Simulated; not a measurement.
# Hf2Zn4, a composed functional: a self-consistent calculation at fixed positions

Program: an electronic-structure code (development build), plane waves with its own PAW datasets. The cell is strained, with displaced atoms. It was generated, and needn't be a real material.

## Input

Lengths are in Å, energies in eV and positions fractional. Keys for the starting density, mixing and convergence are left out.

```yaml
crystal:
  lattice:
    - [-0.008026, 3.714636, 3.722093]
    - [3.63913, 0.023075, 3.690992]
    - [3.705891, 3.750296, -0.043686]
  atoms:
    - { symbol: Hf, position: [0.017989, 0.999669, 0.991421] }
    - { symbol: Hf, position: [0.237268, 0.275354, 0.21298] }
    - { symbol: Zn, position: [0.594671, 0.641138, 0.655412] }
    - { symbol: Zn, position: [0.097992, 0.65943, 0.602496] }
    - { symbol: Zn, position: [0.616127, 0.606233, 0.131185] }
    - { symbol: Zn, position: [0.641628, 0.083452, 0.666148] }
kpoints:
  mp_grid: { grid: [4, 4, 4], shift: [0.0, 0.0, 0.0] }
magnetization:
  spin_polarized: false
scf:
  occupations: { method: tetrahedron }
  lower_state_search: "off"
hamiltonian:
  pseudopotentials: { kind: paw }
  xc: { exchange: rpbe, correlation: lda }
basis:
  ecutwfc: 420
```

## Result

- Free energy: -45065.5646 eV per cell, -7510.9274 eV per atom (its zero depends on the PAW datasets)
- Valence electrons: 100
- k-points at the start of the run: 36
- Spin: not polarised

Electrons near each atom are the smooth valence density's integral over a sphere (radii in Å: Hf 1.40, Zn 1.40). The spheres may overlap, only waves up to 11 Å⁻¹ are summed, and the values aren't ionic charges.

| Atom | Electrons |
|---|---|
| Hf 1 | 23.94 |
| Hf 2 | 23.92 |
| Zn 3 | 11.52 |
| Zn 4 | 11.55 |
| Zn 5 | 11.51 |
| Zn 6 | 11.56 |

Long-wave Fourier components of the smooth valence density, as its integral over the cell times exp(-iG·r), in electrons:

| h k l | d, Å | Re | Im |
|---|---|---|---|
| 0 0 1 | 4.338 | 14.1 | -3.78 |
| 1 0 0 | 4.283 | 8.73 | -9.09 |
| 1 1 1 | 4.271 | 5.34 | 3.91 |
| 0 1 0 | 4.235 | 6.74 | -3.35 |
| 1 1 0 | 3.728 | 1.42 | -0.57 |
| 1 0 1 | 3.721 | -5.49 | -7.08 |
| 0 1 1 | 3.676 | -4.16 | 0.06 |
| 1 0 -1 | 2.644 | 30.6 | -1.88 |
| 0 1 -1 | 2.638 | 30.9 | -14.1 |
| 1 1 2 | 2.636 | 30.0 | 6.51 |
| 2 1 1 | 2.629 | 30.8 | -1.92 |
| 1 -1 0 | 2.594 | 31.3 | 3.51 |
| 1 2 1 | 2.591 | 31.0 | 0.41 |
| 1 1 -1 | 2.263 | 19.7 | -24.2 |

This state isn't known to be the ground state.
